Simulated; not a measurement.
# NaC2H6, BLYP: a self-consistent calculation at fixed positions

Program: an electronic-structure code (development build), plane waves with its own PAW datasets. The system is an isolated atom, molecule or cluster in a periodic box.

## Input

Lengths are in Å, energies in eV and positions fractional. Keys for the starting density, mixing and convergence are left out.

```yaml
crystal:
  lattice:
    - [13.229009, 0.0, 0.0]
    - [0.0, 15.29469, 0.0]
    - [0.0, 0.0, 11.776928]
  atoms:
    - { symbol: Na, position: [0.500459409, 0.497109423, 0.480520493] }
    - { symbol: C, position: [0.433458307, 0.645960293, 0.504375402] }
    - { symbol: H, position: [0.483205201, 0.689310985, 0.462964632] }
    - { symbol: H, position: [0.359202422, 0.647218339, 0.464281906] }
    - { symbol: H, position: [0.432557108, 0.658214438, 0.596508347] }
    - { symbol: C, position: [0.574126344, 0.351549475, 0.454111258] }
    - { symbol: H, position: [0.640797578, 0.35075992, 0.403491653] }
    - { symbol: H, position: [0.589139445, 0.317514897, 0.533762235] }
    - { symbol: H, position: [0.516246728, 0.310689015, 0.408188511] }
kpoints:
  mp_grid: { grid: [1, 1, 1], shift: [0.0, 0.0, 0.0] }
magnetization:
  spin_polarized: false
scf:
  occupations: { method: gaussian, width: 0.0101 }
  lower_state_search: "off"
hamiltonian:
  pseudopotentials: { kind: paw }
  xc: blyp
total_charge: 1
basis:
  ecutwfc: 420
```

## Result

- Free energy: -2081.1176 eV per cell, -231.2353 eV per atom (its zero depends on the PAW datasets)
- Energy extrapolated to zero smearing: -2081.1176 eV per cell
- Valence electrons: 22
- k-points at the start of the run: 1
- Spin: not polarised

Electrons near each atom are the smooth valence density's integral over a sphere (radii in Å: Na 1.40, C 1.06, H 0.66). The spheres may overlap, only waves up to 11 Å⁻¹ are summed, and the values aren't ionic charges.

| Atom | Electrons |
|---|---|
| Na 1 | 8.20 |
| C 2 | 4.20 |
| H 3 | 0.91 |
| H 4 | 0.86 |
| H 5 | 0.84 |
| C 6 | 4.17 |
| H 7 | 0.89 |
| H 8 | 0.86 |
| H 9 | 0.81 |

Long-wave Fourier components of the smooth valence density, as its integral over the cell times exp(-iG·r), in electrons:

| h k l | d, Å | Re | Im |
|---|---|---|---|
| 0 1 0 | 15.295 | -15.7 | -0.30 |
| 1 0 0 | 13.229 | -19.9 | 0.32 |
| 0 0 1 | 11.777 | -20.7 | -2.72 |
| 1 1 0 | 10.006 | 19.1 | 0.06 |
| 1 -1 0 | 10.006 | 9.89 | -0.27 |
| 0 1 1 | 9.331 | 13.2 | 1.96 |
| 0 1 -1 | 9.331 | 16.7 | -1.85 |
| 1 0 1 | 8.796 | 19.7 | 2.21 |
| 1 0 -1 | 8.796 | 17.9 | -2.56 |
| 0 2 0 | 7.647 | 3.41 | 0.16 |
| 1 1 1 | 7.625 | -17.1 | -2.23 |
| 1 1 -1 | 7.625 | -19.0 | 2.34 |
| 1 -1 1 | 7.625 | -11.6 | -1.12 |
| 1 -1 -1 | 7.625 | -7.57 | 1.12 |

This state isn't known to be the ground state.
